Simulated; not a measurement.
# Zn2V4O8, PBE: a self-consistent calculation at fixed positions

Program: an electronic-structure code (development build), plane waves with its own PAW datasets. The cell is a slab in vacuum. It was generated, and needn't be a real material.

## Input

Lengths are in Å, energies in eV and positions fractional. Keys for the starting density, mixing and convergence are left out.

```yaml
crystal:
  lattice:
    - [5.778988, 0.0, 0.0]
    - [2.999263, 5.044542, 0.0]
    - [0.0, 0.0, 20.95954594]
  atoms:
    - { symbol: Zn, position: [0.198831, 0.163351, 0.49263225] }
    - { symbol: Zn, position: [0.521834, 0.508884, 0.54616512] }
    - { symbol: V, position: [0.672429, 0.685275, 0.41058059], spin: 2.0 }
    - { symbol: V, position: [0.159919, 0.646275, 0.40554314], spin: 2.0 }
    - { symbol: V, position: [0.865508, 0.801752, 0.5183376], spin: 2.0 }
    - { symbol: V, position: [0.674414, 0.164942, 0.40840713], spin: 2.0 }
    - { symbol: O, position: [0.708391, 0.665936, 0.57467649] }
    - { symbol: O, position: [0.536592, 0.954873, 0.46603716] }
    - { symbol: O, position: [0.480353, 0.510399, 0.46058791] }
    - { symbol: O, position: [0.965066, 0.560784, 0.46441004] }
    - { symbol: O, position: [0.102325, 0.698676, 0.57442079] }
    - { symbol: O, position: [0.941261, 0.982754, 0.45872664] }
    - { symbol: O, position: [0.671299, 0.177558, 0.58648183] }
    - { symbol: O, position: [0.168561, 0.174483, 0.59445686] }
kpoints:
  mp_grid: { grid: [4, 4, 1], shift: [0.5, 0.5, 0.0] }
magnetization:
  spin_polarized: true
scf:
  occupations: { method: fermi_dirac, width: 0.0114 }
hamiltonian:
  pseudopotentials: { kind: paw }
  xc: pbe
efield:
  axis: 3
  dipole_correction: true
basis:
  ecutwfc: 420
```

## Result

- Free energy: -22815.2646 eV per cell, -1629.6618 eV per atom (its zero depends on the PAW datasets)
- Energy extrapolated to zero smearing: -22815.2632 eV per cell
- Valence electrons: 124
- k-points at the start of the run: 8
- Spin: collinear
- Total spin moment of the cell: about 10.2 μB

Electrons near each atom are the smooth valence density's integral over a sphere (radii in Å: Zn 1.40, V 1.40, O 0.95). The spheres may overlap, only waves up to 11 Å⁻¹ are summed, and the values aren't ionic charges. The spin moments are the program's own, from other spheres that don't overlap.

| Atom | Electrons | Spin moment, μB |
|---|---|---|
| Zn 1 | 11.58 | 0.01 |
| Zn 2 | 12.28 | 0.03 |
| V 3 | 12.92 | 1.34 |
| V 4 | 12.53 | 1.66 |
| V 5 | 14.74 | -0.05 |
| V 6 | 12.78 | 1.33 |
| O 7 | 5.56 | 0.18 |
| O 8 | 5.88 | 0.03 |
| O 9 | 5.76 | 0.00 |
| O 10 | 5.98 | 0.01 |
| O 11 | 5.61 | 0.05 |
| O 12 | 5.88 | 0.00 |
| O 13 | 5.36 | 0.67 |
| O 14 | 5.16 | 1.20 |

Long-wave Fourier components of the smooth valence density, as the integral over the cell of the density times exp(-iG·r), in electrons:

| h k l | d, Å | Re | Im |
|---|---|---|---|
| 0 0 1 | 20.959 | -112 | -10.3 |
| 0 0 2 | 10.480 | 80.7 | 16.3 |
| 0 0 3 | 6.987 | -40.7 | -16.0 |
| 0 0 4 | 5.240 | 4.44 | 10.8 |
| 1 1 0 | 5.061 | -1.77 | 15.1 |
| 0 1 0 | 5.045 | -6.17 | 15.8 |
| 1 0 0 | 4.967 | -1.29 | 15.6 |
| 1 1 1 | 4.920 | 8.15 | -13.1 |
| 1 1 -1 | 4.920 | -3.41 | -12.7 |
| 0 1 1 | 4.904 | 10.3 | -13.8 |
| 0 1 -1 | 4.904 | 0.14 | -15.1 |
| 1 0 1 | 4.833 | 4.31 | -12.4 |
| 1 0 -1 | 4.833 | -2.72 | -14.9 |
| 1 1 2 | 4.558 | -13.0 | 7.00 |

This state isn't known to be the ground state.
